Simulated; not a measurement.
# VO3Ca, PBE +U: a self-consistent calculation at fixed positions

Program: an electronic-structure code (development build), plane waves with its own PAW datasets. The cell is a known structure type with other elements put in, at an estimated volume. It was generated, and needn't be a real material.

## Input

Lengths are in Å, energies in eV and positions fractional. Keys for the starting density, mixing and convergence are left out.

```yaml
crystal:
  lattice:
    - [3.9114005, 0.0, 0.0]
    - [0.0, 3.9114005, 0.0]
    - [0.0, 0.0, 3.9114005]
  atoms:
    - { symbol: V, position: [0.0, 0.0, 0.0], spin: 1.0 }
    - { symbol: O, position: [0.5, 0.0, 0.0] }
    - { symbol: O, position: [0.0, 0.5, 0.0] }
    - { symbol: O, position: [0.0, 0.0, 0.5] }
    - { symbol: Ca, position: [0.5, 0.5, 0.5] }
kpoints:
  mp_grid: { grid: [5, 5, 5], shift: [0.5, 0.5, 0.5] }
magnetization:
  spin_polarized: true
scf:
  occupations: { method: fermi_dirac }
hamiltonian:
  pseudopotentials: { kind: paw }
  xc: pbe
  hubbard:
    projectors: all-electron-ortho-atomic
    sites: [{ species: V, l: d, u_eff: 4.55 }]
basis:
  ecutwfc: 420
```

## Result

- Free energy: -6433.2246 eV per cell, -1286.6449 eV per atom (its zero depends on the PAW datasets)
- Energy extrapolated to zero smearing: -6433.2229 eV per cell
- Valence electrons: 41
- k-points at the start of the run: 63 (the crystal's symmetry wasn't imposed)
- Spin: collinear
- Total spin moment of the cell: about 1.0 μB

Electrons near each atom are the smooth valence density's integral over a sphere (radii in Å: V 1.40, O 0.95, Ca 1.40). The spheres may overlap, only waves up to 11 Å⁻¹ are summed, and the values aren't ionic charges. The spin moments are the program's own, from other spheres that don't overlap.

| Atom | Electrons | Spin moment, μB |
|---|---|---|
| V 1 | 13.03 | 0.86 |
| O 2 | 5.71 | -0.03 |
| O 3 | 5.71 | -0.03 |
| O 4 | 5.71 | -0.03 |
| Ca 5 | 8.32 | 0.00 |

Eigenvalues of the Hubbard occupation matrices (spin up; spin down):

- V 1 3d: 0.23 0.23 0.33 0.33 0.98; 0.12 0.16 0.16 0.29 0.29

Long-wave Fourier components of the smooth valence density, as the integral over the cell of the density times exp(-iG·r), in electrons:

| h k l | d, Å | Re | Im |
|---|---|---|---|
| 0 0 1 | 3.911 | 7.91 | 0.00 |
| 0 1 0 | 3.911 | 7.91 | 0.00 |
| 1 0 0 | 3.911 | 7.91 | 0.00 |
| 0 1 1 | 2.766 | 8.50 | 0.00 |
| 0 1 -1 | 2.766 | 8.61 | 0.00 |
| 1 0 1 | 2.766 | 8.61 | 0.00 |
| 1 0 -1 | 2.766 | 8.50 | 0.00 |
| 1 1 0 | 2.766 | 8.61 | 0.00 |
| 1 -1 0 | 2.766 | 8.50 | 0.00 |
| 1 1 1 | 2.258 | -8.38 | 0.00 |
| 1 1 -1 | 2.258 | -8.38 | 0.00 |
| 1 -1 1 | 2.258 | -8.38 | 0.00 |
| 1 -1 -1 | 2.258 | -8.48 | 0.00 |
| 0 0 2 | 1.956 | 17.7 | 0.00 |

This state isn't known to be the ground state.
